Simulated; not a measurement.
# ZrRb2Cl6, a composed functional: a self-consistent calculation at fixed positions

Program: an electronic-structure code (development build), plane waves with its own PAW datasets. The cell is strained, with displaced atoms. It was generated, and needn't be a real material.

## Input

Lengths are in Å, energies in eV and positions fractional. Keys for the starting density, mixing and convergence are left out.

```yaml
crystal:
  lattice:
    - [0.121194, 4.923804, 4.858836]
    - [5.244874, -0.143847, 5.123877]
    - [5.119839, 5.063811, -0.018813]
  atoms:
    - { symbol: Zr, position: [0.010049, 0.001846, 0.004025] }
    - { symbol: Rb, position: [0.250595, 0.242239, 0.259835] }
    - { symbol: Rb, position: [0.743356, 0.760549, 0.755222] }
    - { symbol: Cl, position: [0.753402, 0.245977, 0.244927] }
    - { symbol: Cl, position: [0.237578, 0.768681, 0.230885] }
    - { symbol: Cl, position: [0.25869, 0.760067, 0.748961] }
    - { symbol: Cl, position: [0.752643, 0.248456, 0.759959] }
    - { symbol: Cl, position: [0.241113, 0.238737, 0.760975] }
    - { symbol: Cl, position: [0.772467, 0.754115, 0.244347] }
kpoints:
  mp_grid: { grid: [3, 3, 3], shift: [0.5, 0.0, 0.5] }
magnetization:
  spin_polarized: false
scf:
  occupations: { method: fermi_dirac }
  lower_state_search: "off"
hamiltonian:
  pseudopotentials: { kind: paw }
  xc: { exchange: { b88: 0.5, pbe: 0.5 }, correlation: vwn5 }
basis:
  ecutwfc: 420
```

## Result

- Free energy: -17485.2291 eV per cell, -1942.8032 eV per atom (its zero depends on the PAW datasets)
- Energy extrapolated to zero smearing: -17485.2291 eV per cell
- Valence electrons: 72
- k-points at the start of the run: 14
- Spin: not polarised

Electrons near each atom are the smooth valence density's integral over a sphere (radii in Å: Zr 1.40, Rb 1.40, Cl 1.28). The spheres may overlap, only waves up to 11 Å⁻¹ are summed, and the values aren't ionic charges.

| Atom | Electrons |
|---|---|
| Zr 1 | 10.12 |
| Rb 2 | 7.45 |
| Rb 3 | 7.45 |
| Cl 4 | 6.28 |
| Cl 5 | 6.35 |
| Cl 6 | 6.27 |
| Cl 7 | 6.27 |
| Cl 8 | 6.33 |
| Cl 9 | 6.30 |

Long-wave Fourier components of the smooth valence density, as the integral over the cell of the density times exp(-iG·r), in electrons:

| h k l | d, Å | Re | Im |
|---|---|---|---|
| 0 1 0 | 6.051 | 12.2 | -0.18 |
| 0 0 1 | 5.856 | 11.1 | -0.15 |
| 1 1 1 | 5.823 | 11.9 | -0.88 |
| 1 0 0 | 5.639 | 10.4 | -0.54 |
| 0 1 1 | 5.117 | 7.01 | 0.19 |
| 1 0 1 | 5.060 | 7.08 | -1.95 |
| 1 1 0 | 4.990 | 7.04 | -1.47 |
| 1 2 1 | 3.663 | 8.50 | -1.07 |
| 0 1 -1 | 3.658 | 8.57 | 0.55 |
| 1 1 2 | 3.600 | 8.36 | -2.36 |
| 1 -1 0 | 3.595 | 8.30 | -1.24 |
| 1 0 -1 | 3.489 | 8.18 | 1.12 |
| 2 1 1 | 3.457 | 8.17 | -1.58 |
| 0 2 1 | 3.134 | 5.05 | -0.24 |

This state isn't known to be the ground state.
